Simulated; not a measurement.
# Ag3Ge3Au3, PBE: a self-consistent calculation at fixed positions

Program: an electronic-structure code (development build), plane waves with its own PAW datasets. The cell is a known structure type with other elements put in, at an estimated volume. It was generated, and needn't be a real material.

## Input

Lengths are in Å, energies in eV and positions fractional. Keys for the starting density, mixing and convergence are left out.

```yaml
crystal:
  lattice:
    - [2.224011, 3.852097, 0.0]
    - [-2.224011, 3.852097, 0.0]
    - [0.0, 0.0, 10.092519]
  atoms:
    - { symbol: Ag, position: [0.3333, 0.3334, 0.1849] }
    - { symbol: Ag, position: [0.3334, 0.3333, 0.8151] }
    - { symbol: Ge, position: [0.3333, 0.3334, 0.5] }
    - { symbol: Au, position: [0.0, 0.0, 0.33333] }
    - { symbol: Au, position: [0.0, 0.0, 0.66667] }
    - { symbol: Au, position: [0.0, 0.0, 0.0] }
    - { symbol: Ag, position: [0.6667, 0.6666, 0.5] }
    - { symbol: Ge, position: [0.6667, 0.6666, 0.14605] }
    - { symbol: Ge, position: [0.6666, 0.6667, 0.85395] }
kpoints:
  mp_grid: { grid: [5, 5, 2], shift: [0.0, 0.0, 0.0] }
magnetization:
  spin_polarized: false
scf:
  occupations: { method: gaussian, width: 0.2821 }
  lower_state_search: "off"
hamiltonian:
  pseudopotentials: { kind: paw }
  xc: pbe
basis:
  ecutwfc: 420
```

## Result

- Free energy: -75102.7975 eV per cell, -8344.7553 eV per atom (its zero depends on the PAW datasets)
- Energy extrapolated to zero smearing: -75102.7373 eV per cell
- Valence electrons: 156
- k-points at the start of the run: 26
- Spin: not polarised

Electrons near each atom are the smooth valence density's integral over a sphere (radii in Å: Ag 1.40, Ge 1.40, Au 1.40). The spheres may overlap, only waves up to 11 Å⁻¹ are summed, and the values aren't ionic charges.

| Atom | Electrons |
|---|---|
| Ag 1 | 18.14 |
| Ag 2 | 18.15 |
| Ge 3 | 12.82 |
| Au 4 | 17.76 |
| Au 5 | 17.76 |
| Au 6 | 17.68 |
| Ag 7 | 18.15 |
| Ge 8 | 12.79 |
| Ge 9 | 12.79 |

Long-wave Fourier components of the smooth valence density, as its integral over the cell times exp(-iG·r), in electrons:

| h k l | d, Å | Re | Im |
|---|---|---|---|
| 0 0 1 | 10.092 | -0.86 | 0.00 |
| 0 0 2 | 5.046 | -0.28 | 0.00 |
| 0 1 0 | 3.852 | 3.80 | -3.24 |
| 1 0 0 | 3.852 | 3.81 | -3.24 |
| 1 1 0 | 3.852 | 3.82 | 3.24 |
| 0 1 1 | 3.599 | 0.32 | -1.73 |
| 0 1 -1 | 3.599 | 0.32 | -1.75 |
| 1 0 1 | 3.599 | 0.30 | -1.75 |
| 1 0 -1 | 3.599 | 0.31 | -1.73 |
| 1 1 1 | 3.599 | 0.31 | 1.74 |
| 1 1 -1 | 3.599 | 0.31 | 1.74 |
| 0 0 3 | 3.364 | -29.8 | 0.00 |
| 0 1 2 | 3.062 | 0.01 | 13.4 |
| 0 1 -2 | 3.062 | 0.01 | 13.4 |

This state isn't known to be the ground state.
